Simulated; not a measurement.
# Ru2Hf2, PBE0: a self-consistent calculation at fixed positions

Program: an electronic-structure code (development build), plane waves with its own PAW datasets. The cell is strained, with displaced atoms. It was generated, and needn't be a real material.

## Input

Lengths are in Å, energies in eV and positions fractional. Keys for the starting density, mixing and convergence are left out.

```yaml
crystal:
  lattice:
    - [6.785486, -0.005916, -0.287566]
    - [-0.002958, 3.237202, 0.00756]
    - [-0.143783, 0.00756, 3.151366]
  atoms:
    - { symbol: Ru, position: [0.24888, 0.510392, 0.523903], spin: 2.0 }
    - { symbol: Ru, position: [0.735347, 0.499132, 0.514001], spin: 2.0 }
    - { symbol: Hf, position: [0.006644, 0.01057, 0.003854] }
    - { symbol: Hf, position: [0.494884, 0.996618, 0.987049] }
kpoints:
  mp_grid: { grid: [2, 3, 4], shift: [0, 0, 0] }
magnetization:
  spin_polarized: true
scf:
  occupations: { method: fermi_dirac, width: 0.0619 }
hamiltonian:
  pseudopotentials: { kind: paw }
  xc: pbe0
basis:
  ecutwfc: 420
```

## Result

The hybrid ran on the mesh above. Its free energy and density were then corrected to a 3×6×6 mesh, by adding the change that a PBE run showed between the two meshes.

- Free energy: -43201.9249 eV per cell, -10800.4812 eV per atom (its zero depends on the PAW datasets)
- Valence electrons: 84
- k-points at the start of the run: 14
- Spin: collinear, with every site's spin moment under 0.01 μB

Electrons near each atom are the smooth valence density's integral over a sphere (radii in Å: Ru 1.40, Hf 1.40). The spheres may overlap, only waves up to 11 Å⁻¹ are summed, and the values aren't ionic charges.

| Atom | Electrons |
|---|---|
| Ru 1 | 15.34 |
| Ru 2 | 15.23 |
| Hf 3 | 24.00 |
| Hf 4 | 24.11 |

Long-wave Fourier components of the smooth valence density, as its integral over the cell times exp(-iG·r), in electrons:

| h k l | d, Å | Re | Im |
|---|---|---|---|
| 1 0 0 | 6.765 | -1.25 | -1.79 |
| 2 0 0 | 3.383 | 15.9 | -2.50 |
| 0 1 0 | 3.237 | 15.7 | -0.20 |
| 0 0 1 | 3.142 | 15.7 | 3.44 |
| 1 0 -1 | 2.951 | 0.21 | 0.60 |
| 1 -1 0 | 2.922 | 0.11 | 0.25 |
| 1 1 0 | 2.918 | 1.38 | -2.71 |
| 1 0 1 | 2.759 | 1.37 | -3.01 |
| 2 0 -1 | 2.410 | 44.0 | 2.17 |
| 2 -1 0 | 2.341 | 42.9 | 2.24 |
| 2 1 0 | 2.337 | 42.6 | 0.09 |
| 0 1 1 | 2.260 | 41.0 | -1.88 |
| 3 0 0 | 2.255 | 1.70 | -2.79 |
| 0 1 -1 | 2.250 | 41.0 | -0.18 |

This state isn't known to be the ground state.
